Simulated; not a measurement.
# O2NaTl, PBE: a self-consistent calculation at fixed positions

Program: an electronic-structure code (development build), plane waves with its own PAW datasets. The cell is strained, with displaced atoms. It was generated, and needn't be a real material.

## Input

Lengths are in Å, energies in eV and positions fractional. Keys for the starting density, mixing and convergence are left out.

```yaml
crystal:
  lattice:
    - [1.706367, 2.814262, 0.022845]
    - [-1.766456, 2.848955, 0.032164]
    - [0.004729, -1.835596, 5.691846]
  atoms:
    - { symbol: O, position: [0.266454, 0.235217, 0.740563] }
    - { symbol: O, position: [0.683227, 0.757998, 0.233966] }
    - { symbol: Na, position: [0.528604, 0.484439, 0.493345] }
    - { symbol: Tl, position: [0.993909, 0.991258, 0.008566] }
kpoints:
  mp_grid: { grid: [6, 6, 3], shift: [0.0, 0.0, 0.0] }
magnetization:
  spin_polarized: false
scf:
  occupations: { method: fermi_dirac }
  lower_state_search: "off"
hamiltonian:
  pseudopotentials: { kind: paw }
  xc: pbe
basis:
  ecutwfc: 420
```

## Result

- Free energy: -14064.3499 eV per cell, -3516.0875 eV per atom (its zero depends on the PAW datasets)
- Energy extrapolated to zero smearing: -14064.3468 eV per cell
- Valence electrons: 34
- k-points at the start of the run: 56
- Spin: not polarised

Electrons near each atom are the smooth valence density's integral over a sphere (radii in Å: O 0.95, Na 1.40, Tl 1.40). The spheres may overlap, only waves up to 11 Å⁻¹ are summed, and the values aren't ionic charges.

| Atom | Electrons |
|---|---|
| O 1 | 5.49 |
| O 2 | 5.56 |
| Na 3 | 8.44 |
| Tl 4 | 11.20 |

Long-wave Fourier components of the smooth valence density, as the integral over the cell of the density times exp(-iG·r), in electrons:

| h k l | d, Å | Re | Im |
|---|---|---|---|
| 0 0 1 | 5.709 | 2.71 | -0.83 |
| 0 1 0 | 2.950 | 0.80 | -0.26 |
| 1 0 0 | 2.894 | -2.10 | 1.10 |
| 0 0 2 | 2.855 | 4.44 | -1.54 |
| 0 1 -1 | 2.808 | 4.32 | 1.55 |
| 1 1 -1 | 2.784 | 1.30 | 1.86 |
| 1 0 -1 | 2.770 | 4.36 | -1.49 |
| 1 1 0 | 2.703 | 4.45 | -1.41 |
| 0 1 1 | 2.467 | 19.1 | 1.61 |
| 1 0 1 | 2.426 | 18.4 | 0.80 |
| 1 1 -2 | 2.341 | 18.0 | 0.19 |
| 0 1 -2 | 2.236 | -1.85 | 0.77 |
| 1 0 -2 | 2.222 | 0.58 | 2.17 |
| 1 1 1 | 2.203 | -2.45 | 0.07 |

This state isn't known to be the ground state.
